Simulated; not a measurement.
# ZrN, LC-ωPBE: a self-consistent calculation at fixed positions

Program: an electronic-structure code (development build), plane waves with its own PAW datasets. The cell is strained, with displaced atoms. It was generated, and needn't be a real material.

## Input

Lengths are in Å, energies in eV and positions fractional. Keys for the starting density, mixing and convergence are left out.

```yaml
crystal:
  lattice:
    - [-0.00898, 2.276306, 2.347818]
    - [2.236754, -0.016701, 2.355539]
    - [2.158396, 2.205669, 0.061657]
  atoms:
    - { symbol: Zr, position: [0.986046, 0.014078, 0.999137] }
    - { symbol: "N", position: [0.498332, 0.524803, 0.49978] }
kpoints:
  mp_grid: { grid: [4, 4, 5], shift: [0, 0, 0] }
magnetization:
  spin_polarized: false
scf:
  occupations: { method: fermi_dirac }
hamiltonian:
  pseudopotentials: { kind: paw }
  xc: lc_wpbe
basis:
  ecutwfc: 420
```

## Result

The hybrid ran on the mesh above. Its free energy and density were then corrected to a 7×7×7 mesh, by adding the change that a PBE run showed between the two meshes.

- Free energy: -4570.7962 eV per cell, -2285.3981 eV per atom (its zero depends on the PAW datasets)
- Valence electrons: 17
- k-points at the start of the run: 42
- Spin: not polarised

Electrons near each atom are the smooth valence density's integral over a sphere (radii in Å: Zr 1.40, N 1.02). The spheres may overlap, only waves up to 11 Å⁻¹ are summed, and the values aren't ionic charges.

| Atom | Electrons |
|---|---|
| Zr 1 | 10.40 |
| N 2 | 5.09 |

Long-wave Fourier components of the smooth valence density, as its integral over the cell times exp(-iG·r), in electrons:

| h k l | d, Å | Re | Im |
|---|---|---|---|
| 0 1 0 | 2.646 | 1.93 | 0.04 |
| 1 0 0 | 2.632 | 1.88 | 0.41 |
| 1 1 1 | 2.615 | 1.90 | 0.47 |
| 0 0 1 | 2.523 | 1.75 | 0.02 |
| 1 1 0 | 2.320 | 6.78 | -0.39 |
| 1 0 1 | 2.248 | 6.41 | 0.39 |
| 0 1 1 | 2.200 | 6.14 | -0.69 |
| 2 1 1 | 1.634 | 3.21 | -0.02 |
| 1 2 1 | 1.622 | 3.07 | -0.55 |
| 1 -1 0 | 1.604 | 2.99 | 0.52 |
| 0 1 -1 | 1.595 | 2.98 | -0.36 |
| 1 0 -1 | 1.572 | 2.85 | 0.15 |
| 1 1 2 | 1.542 | 2.65 | -0.15 |
| 2 2 1 | 1.404 | 0.31 | 0.24 |

This state isn't known to be the ground state.
